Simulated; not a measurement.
# Ba4Zn2N4, r2SCAN: a self-consistent calculation at fixed positions

Program: an electronic-structure code (development build), plane waves with its own PAW datasets. The cell is strained, with displaced atoms. It was generated, and needn't be a real material. It carries a charge of +1 e.

## Input

Lengths are in Å, energies in eV and positions fractional. Keys for the starting density, mixing and convergence are left out.

```yaml
crystal:
  lattice:
    - [0.011912, 8.16076, 0.067514]
    - [3.992306, 0.005956, 0.001343]
    - [1.997019, 1.990097, -6.207771]
  atoms:
    - { symbol: Ba, position: [0.173738, 0.342034, 0.315323] }
    - { symbol: Ba, position: [0.67042, 0.345807, 0.309481] }
    - { symbol: Ba, position: [0.322462, 0.649628, 0.688314] }
    - { symbol: Ba, position: [0.827705, 0.660318, 0.689197] }
    - { symbol: Zn, position: [0.000309, 0.99976, 0.999282] }
    - { symbol: Zn, position: [0.497638, 0.999078, 0.002254] }
    - { symbol: "N", position: [0.072889, 0.137715, 0.719097] }
    - { symbol: "N", position: [0.570728, 0.134829, 0.719842] }
    - { symbol: "N", position: [0.426912, 0.853702, 0.283063] }
    - { symbol: "N", position: [0.929033, 0.851641, 0.285154] }
kpoints:
  mp_grid: { grid: [3, 5, 3], shift: [0.5, 0.0, 0.0] }
magnetization:
  spin_polarized: false
scf:
  occupations: { method: fermi_dirac, width: 0.0291 }
  lower_state_search: "off"
hamiltonian:
  pseudopotentials: { kind: paw }
  xc: r2scan
total_charge: 1
basis:
  ecutwfc: 500
```

## Result

- Free energy: -32063.4627 eV per cell, -3206.3463 eV per atom (its zero depends on the PAW datasets)
- Energy extrapolated to zero smearing: -32063.4543 eV per cell
- Valence electrons: 83
- k-points at the start of the run: 23
- Spin: not polarised

Electrons near each atom are the smooth valence density's integral over a sphere (radii in Å: Ba 1.40, Zn 1.40, N 1.02). The spheres may overlap, only waves up to 11 Å⁻¹ are summed, and the values aren't ionic charges.

| Atom | Electrons |
|---|---|
| Ba 1 | 7.43 |
| Ba 2 | 7.42 |
| Ba 3 | 7.43 |
| Ba 4 | 7.43 |
| Zn 5 | 12.30 |
| Zn 6 | 12.34 |
| N 7 | 4.85 |
| N 8 | 4.82 |
| N 9 | 4.85 |
| N 10 | 4.81 |

Long-wave Fourier components of the smooth valence density, as the integral over the cell of the density times exp(-iG·r), in electrons:

| h k l | d, Å | Re | Im |
|---|---|---|---|
| 1 0 0 | 7.793 | 0.09 | -0.51 |
| 0 0 1 | 6.225 | 6.34 | -0.01 |
| 1 0 1 | 5.770 | -0.10 | 0.66 |
| 1 0 -1 | 4.283 | -0.24 | -0.34 |
| 2 0 0 | 3.897 | 17.8 | 0.05 |
| 2 0 1 | 3.858 | 18.9 | -0.11 |
| 0 1 0 | 3.802 | 18.2 | 0.39 |
| 0 1 1 | 3.801 | 18.4 | 0.23 |
| 1 1 1 | 3.550 | -0.25 | -0.46 |
| 1 -1 0 | 3.542 | 0.26 | -0.20 |
| 1 1 0 | 3.305 | -0.17 | 0.15 |
| 1 -1 -1 | 3.297 | 0.07 | -0.43 |
| 1 0 2 | 3.241 | 0.18 | 0.19 |
| 0 0 2 | 3.112 | -7.31 | 0.22 |

This state isn't known to be the ground state.
